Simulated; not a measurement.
# SeTh, HSE06: a self-consistent calculation at fixed positions

Program: an electronic-structure code (development build), plane waves with its own PAW datasets. The cell is a known structure type with other elements put in, at an estimated volume. It was generated, and needn't be a real material.

## Input

Lengths are in Å, energies in eV and positions fractional. Keys for the starting density, mixing and convergence are left out.

```yaml
crystal:
  lattice:
    - [0.0, 2.965512, 2.965512]
    - [2.965512, 0.0, 2.965512]
    - [2.965512, 2.965512, 0.0]
  atoms:
    - { symbol: Se, position: [0.0, 0.0, 0.0] }
    - { symbol: Th, position: [0.5, 0.5, 0.5] }
kpoints:
  mp_grid: { grid: [3, 3, 3], shift: [0, 0, 0] }
magnetization:
  spin_polarized: false
scf:
  occupations: { method: fermi_dirac }
hamiltonian:
  pseudopotentials: { kind: paw }
  xc: hse06
basis:
  ecutwfc: 420
```

## Result

The hybrid ran on the mesh above. Its free energy and density were then corrected to a 5×5×5 mesh, by adding the change that a PBE run showed between the two meshes.

- Free energy: -18709.8051 eV per cell, -9354.9026 eV per atom (its zero depends on the PAW datasets)
- Valence electrons: 28
- k-points at the start of the run: 4
- Spin: not polarised

Electrons near each atom are the smooth valence density's integral over a sphere (radii in Å: Se 1.40, Th 1.40). The spheres may overlap, only waves up to 11 Å⁻¹ are summed, and the values aren't ionic charges.

| Atom | Electrons |
|---|---|
| Se 1 | 15.35 |
| Th 2 | 8.49 |

Long-wave Fourier components of the smooth valence density, as its integral over the cell times exp(-iG·r), in electrons:

| h k l | d, Å | Re | Im |
|---|---|---|---|
| 0 0 1 | 3.424 | 6.98 | 0.00 |
| 0 1 0 | 3.424 | 6.98 | 0.00 |
| 1 0 0 | 3.424 | 6.98 | 0.00 |
| 1 1 1 | 3.424 | 6.98 | 0.00 |
| 0 1 1 | 2.966 | 14.4 | 0.00 |
| 1 0 1 | 2.966 | 14.4 | 0.00 |
| 1 1 0 | 2.966 | 14.4 | 0.00 |
| 0 1 -1 | 2.097 | 9.45 | 0.00 |
| 1 0 -1 | 2.097 | 9.45 | 0.00 |
| 1 1 2 | 2.097 | 9.45 | 0.00 |
| 1 2 1 | 2.097 | 9.45 | 0.00 |
| 1 -1 0 | 2.097 | 9.45 | 0.00 |
| 2 1 1 | 2.097 | 9.45 | 0.00 |
| 0 1 2 | 1.788 | 6.39 | 0.00 |

This state isn't known to be the ground state.
